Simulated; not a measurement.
# Y2Be3Si2, PBE: a self-consistent calculation at fixed positions

Program: an electronic-structure code (development build), plane waves with its own PAW datasets. The cell is a known structure type with other elements put in, at an estimated volume. It was generated, and needn't be a real material.

## Input

Lengths are in Å, energies in eV and positions fractional. Keys for the starting density, mixing and convergence are left out.

```yaml
crystal:
  lattice:
    - [0.0, 3.890069, 0.0]
    - [4.925968, -1.945035, 0.0]
    - [1.25643, 0.0, -6.253734]
  atoms:
    - { symbol: "Y", position: [0.6202, 0.2404, 0.677] }
    - { symbol: "Y", position: [0.3798, 0.7596, 0.323] }
    - { symbol: Be, position: [0.3058, 0.6116, 0.8658] }
    - { symbol: Be, position: [0.6942, 0.3884, 0.1342] }
    - { symbol: Be, position: [0.0, 0.0, 0.0] }
    - { symbol: Si, position: [0.0931, 0.1862, 0.3597] }
    - { symbol: Si, position: [0.9069, 0.8138, 0.6403] }
kpoints:
  mp_grid: { grid: [5, 4, 3], shift: [0.0, 0.0, 0.5] }
magnetization:
  spin_polarized: false
scf:
  occupations: { method: gaussian, width: 0.0148 }
  lower_state_search: "off"
hamiltonian:
  pseudopotentials: { kind: paw }
  xc: pbe
basis:
  ecutwfc: 420
```

## Result

- Free energy: -9247.9315 eV per cell, -1321.1331 eV per atom (its zero depends on the PAW datasets)
- Energy extrapolated to zero smearing: -9247.9315 eV per cell
- Valence electrons: 36
- k-points at the start of the run: 31
- Spin: not polarised

Electrons near each atom are the smooth valence density's integral over a sphere (radii in Å: Y 1.40, Be 1.31, Si 1.40). The spheres may overlap, only waves up to 11 Å⁻¹ are summed, and the values aren't ionic charges.

| Atom | Electrons |
|---|---|
| Y 1 | 9.03 |
| Y 2 | 9.03 |
| Be 3 | 1.55 |
| Be 4 | 1.55 |
| Be 5 | 1.55 |
| Si 6 | 3.59 |
| Si 7 | 3.59 |

Long-wave Fourier components of the smooth valence density, as its integral over the cell times exp(-iG·r), in electrons:

| h k l | d, Å | Re | Im |
|---|---|---|---|
| 0 0 1 | 6.254 | -8.33 | 0.00 |
| 0 1 0 | 4.830 | 2.28 | 0.00 |
| 0 1 1 | 4.249 | 7.51 | 0.00 |
| 1 -1 0 | 3.608 | -6.20 | 0.00 |
| 1 0 0 | 3.608 | -6.19 | 0.00 |
| 0 1 -1 | 3.503 | -9.23 | 0.00 |
| 1 0 1 | 3.230 | -4.61 | 0.00 |
| 1 -1 -1 | 3.230 | -4.61 | 0.00 |
| 0 0 2 | 3.127 | -6.69 | 0.00 |
| 1 0 -1 | 3.030 | 9.22 | 0.00 |
| 1 -1 1 | 3.030 | 9.21 | 0.00 |
| 0 1 2 | 2.898 | -6.74 | 0.00 |
| 1 -2 0 | 2.480 | 5.65 | 0.00 |
| 1 1 0 | 2.480 | 5.65 | 0.00 |

This state isn't known to be the ground state.
